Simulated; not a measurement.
# Cr2Au6Li2, PBEsol: a self-consistent calculation at fixed positions

Program: an electronic-structure code (development build), plane waves with its own PAW datasets. The cell is a known structure type with other elements put in, at an estimated volume. It was generated, and needn't be a real material.

## Input

Lengths are in Å, energies in eV and positions fractional. Keys for the starting density, mixing and convergence are left out.

```yaml
crystal:
  lattice:
    - [2.94923882, 5.10822461, 0.0]
    - [-2.94923882, 5.10822461, 0.0]
    - [0.0, -3.40548274, 5.29343565]
  atoms:
    - { symbol: Cr, position: [4.0e-05, 4.0e-05, 0.00012], spin: 3.0 }
    - { symbol: Cr, position: [0.50004, 0.50004, 0.50012], spin: -3.0 }
    - { symbol: Au, position: [0.1119, 0.35882, 0.1917], spin: 0.0 }
    - { symbol: Au, position: [0.72098, 0.1119, 0.1917], spin: 0.0 }
    - { symbol: Au, position: [0.35882, 0.72098, 0.1917], spin: 0.0 }
    - { symbol: Au, position: [0.22098, 0.85882, 0.6917], spin: 0.0 }
    - { symbol: Au, position: [0.85882, 0.6119, 0.6917], spin: 0.0 }
    - { symbol: Au, position: [0.6119, 0.22098, 0.6917], spin: 0.0 }
    - { symbol: Li, position: [0.2804, 0.2804, 0.8412], spin: 0.0 }
    - { symbol: Li, position: [0.7804, 0.7804, 0.3412], spin: 0.0 }
kpoints:
  mp_grid: { grid: [4, 4, 4], shift: [0.0, 0.0, 0.5] }
magnetization:
  spin_polarized: true
scf:
  occupations: { method: fermi_dirac }
hamiltonian:
  pseudopotentials: { kind: paw }
  xc: pbesol
basis:
  ecutwfc: 420
```

## Result

- Free energy: -85137.5438 eV per cell, -8513.7544 eV per atom (its zero depends on the PAW datasets)
- Energy extrapolated to zero smearing: -85137.4370 eV per cell
- Valence electrons: 148
- k-points at the start of the run: 12
- Spin: collinear
- Total spin moment of the cell: about 0.0 μB

Electrons near each atom are the smooth valence density's integral over a sphere (radii in Å: Cr 1.40, Au 1.40, Li 1.40). The spheres may overlap, only waves up to 11 Å⁻¹ are summed, and the values aren't ionic charges. The spin moments are the program's own, from other spheres that don't overlap.

| Atom | Electrons | Spin moment, μB |
|---|---|---|
| Cr 1 | 15.02 | 1.78 |
| Cr 2 | 15.02 | -1.78 |
| Au 3 | 18.13 | 0.02 |
| Au 4 | 18.13 | 0.02 |
| Au 5 | 18.13 | 0.02 |
| Au 6 | 18.13 | -0.02 |
| Au 7 | 18.13 | -0.02 |
| Au 8 | 18.13 | -0.02 |
| Li 9 | 3.52 | 0.00 |
| Li 10 | 3.53 | 0.00 |

Long-wave Fourier components of the smooth valence density, as its integral over the cell times exp(-iG·r), in electrons:

| h k l | d, Å | Re | Im |
|---|---|---|---|
| 1 0 -1 | 4.296 | 30.0 | -7.64 |
| 0 1 -1 | 4.296 | 30.0 | -7.64 |
| 1 1 0 | 4.296 | 30.0 | 7.64 |
| 1 0 1 | 3.135 | 11.7 | -5.41 |
| 0 1 1 | 3.135 | 11.7 | -5.41 |
| 1 1 -2 | 3.135 | 11.7 | 5.41 |
| 1 -1 0 | 2.949 | -9.98 | 0.00 |
| 1 2 -1 | 2.949 | -9.98 | 0.00 |
| 2 1 -1 | 2.949 | -9.98 | 0.00 |
| 0 0 2 | 2.647 | -30.1 | -38.3 |
| 2 1 -2 | 2.576 | 44.8 | -17.2 |
| 1 2 0 | 2.576 | 44.8 | 17.2 |
| 1 2 -2 | 2.576 | -44.8 | 17.2 |
| 1 -1 1 | 2.576 | 44.8 | 17.2 |

This state isn't known to be the ground state.
